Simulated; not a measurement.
# Zr2Si2Tb2, a composed functional: a self-consistent calculation at fixed positions

Program: an electronic-structure code (development build), plane waves with its own PAW datasets. The cell is a known structure type with other elements put in, then strained and with its atoms displaced. It was generated, and needn't be a real material.

## Input

Lengths are in Å, energies in eV and positions fractional. Keys for the starting density, mixing and convergence are left out.

```yaml
crystal:
  lattice:
    - [4.097204, -0.079189, -0.057055]
    - [-0.079189, 3.994256, -0.003681]
    - [-0.107384, -0.006927, 7.589948]
  atoms:
    - { symbol: Zr, position: [0.741933, 0.274138, 0.988949] }
    - { symbol: Zr, position: [0.258339, 0.724466, 0.005473] }
    - { symbol: Si, position: [0.272884, 0.245827, 0.240436] }
    - { symbol: Si, position: [0.749805, 0.719451, 0.781725] }
    - { symbol: Tb, position: [0.227201, 0.247528, 0.636722] }
    - { symbol: Tb, position: [0.772277, 0.731523, 0.342465] }
kpoints:
  mp_grid: { grid: [5, 5, 3], shift: [0.5, 0.5, 0.0] }
magnetization:
  spin_polarized: false
scf:
  occupations: { method: cold, width: 0.056 }
hamiltonian:
  pseudopotentials: { kind: paw }
  xc: { exchange: r2scan, correlation: pbesol }
basis:
  ecutwfc: 500
```

## Result

- Free energy: -29614.3975 eV per cell, -4935.7329 eV per atom (its zero depends on the PAW datasets)
- Energy extrapolated to zero smearing: -29614.3959 eV per cell
- Valence electrons: 70
- k-points at the start of the run: 38
- Spin: not polarised

Electrons near each atom are the smooth valence density's integral over a sphere (radii in Å: Zr 1.40, Si 1.40, Tb 1.40). The spheres may overlap, only waves up to 11 Å⁻¹ are summed, and the values aren't ionic charges.

| Atom | Electrons |
|---|---|
| Zr 1 | 10.48 |
| Zr 2 | 10.43 |
| Si 3 | 3.69 |
| Si 4 | 3.81 |
| Tb 5 | 16.80 |
| Tb 6 | 16.85 |

Long-wave Fourier components of the smooth valence density, as its integral over the cell times exp(-iG·r), in electrons:

| h k l | d, Å | Re | Im |
|---|---|---|---|
| 0 0 1 | 7.588 | 1.39 | -1.05 |
| 1 0 0 | 4.094 | 2.81 | 0.05 |
| 0 1 0 | 3.992 | -4.26 | -0.16 |
| 0 0 2 | 3.794 | 3.80 | 0.14 |
| 1 0 -1 | 3.646 | -19.5 | 1.46 |
| 1 0 1 | 3.561 | 13.5 | 1.72 |
| 0 1 -1 | 3.537 | -19.6 | 0.64 |
| 0 1 1 | 3.529 | 16.4 | 2.65 |
| 1 -1 0 | 2.916 | 13.1 | -1.81 |
| 1 0 -2 | 2.822 | 21.0 | -2.57 |
| 1 1 0 | 2.804 | -12.9 | -1.54 |
| 0 1 -2 | 2.754 | 18.7 | -1.08 |
| 0 1 2 | 2.746 | -20.7 | -4.02 |
| 1 0 2 | 2.744 | -23.0 | -2.79 |

This state isn't known to be the ground state.
